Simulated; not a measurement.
# SeF3, PBE: a self-consistent calculation at fixed positions

Program: an electronic-structure code (development build), plane waves with its own PAW datasets. The system is an isolated atom, molecule or cluster in a periodic box.

## Input

Lengths are in Å, energies in eV and positions fractional. Keys for the starting density, mixing and convergence are left out.

```yaml
crystal:
  lattice:
    - [12.959053, 0.0, 0.0]
    - [0.0, 12.959053, 0.0]
    - [0.0, 0.0, 12.959053]
  atoms:
    - { symbol: Se, position: [0.5, 0.5, 0.5] }
    - { symbol: F, position: [0.614418427, 0.5, 0.547005014] }
    - { symbol: F, position: [0.442790786, 0.599089265, 0.547005014] }
    - { symbol: F, position: [0.442790786, 0.400910735, 0.547005014] }
kpoints:
  mp_grid: { grid: [1, 1, 1], shift: [0.0, 0.0, 0.0] }
magnetization:
  spin_polarized: false
scf:
  occupations: { method: fermi_dirac, width: 0.0163 }
  lower_state_search: "off"
hamiltonian:
  pseudopotentials: { kind: paw }
  xc: pbe
total_charge: 1
basis:
  ecutwfc: 420
```

## Result

- Free energy: -7883.3764 eV per cell, -1970.8441 eV per atom (its zero depends on the PAW datasets)
- Energy extrapolated to zero smearing: -7883.3764 eV per cell
- Valence electrons: 36
- k-points at the start of the run: 1
- Spin: not polarised

Electrons near each atom are the smooth valence density's integral over a sphere (radii in Å: Se 1.40, F 0.96). The spheres may overlap, only waves up to 11 Å⁻¹ are summed, and the values aren't ionic charges.

| Atom | Electrons |
|---|---|
| Se 1 | 17.94 |
| F 2 | 6.79 |
| F 3 | 6.79 |
| F 4 | 6.79 |

Long-wave Fourier components of the smooth valence density, as its integral over the cell times exp(-iG·r), in electrons:

| h k l | d, Å | Re | Im |
|---|---|---|---|
| 0 0 1 | 12.959 | -34.5 | 6.00 |
| 0 1 0 | 12.959 | -32.8 | 0.00 |
| 1 0 0 | 12.959 | -32.8 | -0.31 |
| 0 1 1 | 9.163 | 31.4 | -5.17 |
| 0 1 -1 | 9.163 | 31.4 | 5.17 |
| 1 0 1 | 9.163 | 31.5 | -4.88 |
| 1 0 -1 | 9.163 | 31.3 | 5.46 |
| 1 1 0 | 9.163 | 29.8 | -0.59 |
| 1 -1 0 | 9.163 | 29.8 | -0.59 |
| 1 1 1 | 7.482 | -28.5 | 4.96 |
| 1 1 -1 | 7.482 | -28.8 | -3.85 |
| 1 -1 1 | 7.482 | -28.5 | 4.96 |
| 1 -1 -1 | 7.482 | -28.8 | -3.85 |
| 0 0 2 | 6.479 | 30.2 | -11.0 |

This state isn't known to be the ground state.
